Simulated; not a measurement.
# NH3, PBE: a self-consistent calculation at fixed positions

Program: an electronic-structure code (development build), plane waves with its own PAW datasets. The system is an isolated atom, molecule or cluster in a periodic box.

## Input

Lengths are in Å, energies in eV and positions fractional. Keys for the starting density, mixing and convergence are left out.

```yaml
crystal:
  lattice:
    - [12.867132, 0.0, 0.0]
    - [0.0, 12.055928, 0.0]
    - [0.0, 0.0, 12.941335]
  atoms:
    - { symbol: "N", position: [0.513214526, 0.527416159, 0.505256839] }
    - { symbol: H, position: [0.539915626, 0.472583841, 0.559748932] }
    - { symbol: H, position: [0.557210037, 0.517993353, 0.440251068] }
    - { symbol: H, position: [0.442789963, 0.500224156, 0.492008331] }
kpoints:
  mp_grid: { grid: [1, 1, 1], shift: [0.0, 0.0, 0.0] }
magnetization:
  spin_polarized: false
scf:
  occupations: { method: cold, width: 0.0232 }
  lower_state_search: "off"
hamiltonian:
  pseudopotentials: { kind: paw }
  xc: pbe
basis:
  ecutwfc: 420
```

## Result

- Free energy: -432.5790 eV per cell, -108.1447 eV per atom (its zero depends on the PAW datasets)
- Energy extrapolated to zero smearing: -432.5790 eV per cell
- Valence electrons: 8
- k-points at the start of the run: 1
- Spin: not polarised

Electrons near each atom are the smooth valence density's integral over a sphere (radii in Å: N 1.02, H 0.66). The spheres may overlap, only waves up to 11 Å⁻¹ are summed, and the values aren't ionic charges.

| Atom | Electrons |
|---|---|
| N 1 | 5.47 |
| H 2 | 0.95 |
| H 3 | 0.95 |
| H 4 | 1.04 |

Long-wave Fourier components of the smooth valence density, as its integral over the cell times exp(-iG·r), in electrons:

| h k l | d, Å | Re | Im |
|---|---|---|---|
| 0 0 1 | 12.941 | -7.69 | 0.15 |
| 1 0 0 | 12.867 | -7.67 | 0.65 |
| 0 1 0 | 12.056 | -7.64 | 0.92 |
| 1 0 1 | 9.125 | 7.38 | -0.76 |
| 1 0 -1 | 9.125 | 7.39 | -0.44 |
| 0 1 1 | 8.821 | 7.37 | -1.04 |
| 0 1 -1 | 8.821 | 7.34 | -0.75 |
| 1 1 0 | 8.798 | 7.25 | -1.51 |
| 1 -1 0 | 8.798 | 7.40 | 0.27 |
| 1 1 1 | 7.276 | -7.00 | 1.60 |
| 1 1 -1 | 7.276 | -6.97 | 1.28 |
| 1 -1 1 | 7.276 | -7.11 | -0.16 |
| 1 -1 -1 | 7.276 | -7.15 | -0.42 |
| 0 0 2 | 6.471 | 6.87 | -0.28 |

This state isn't known to be the ground state.
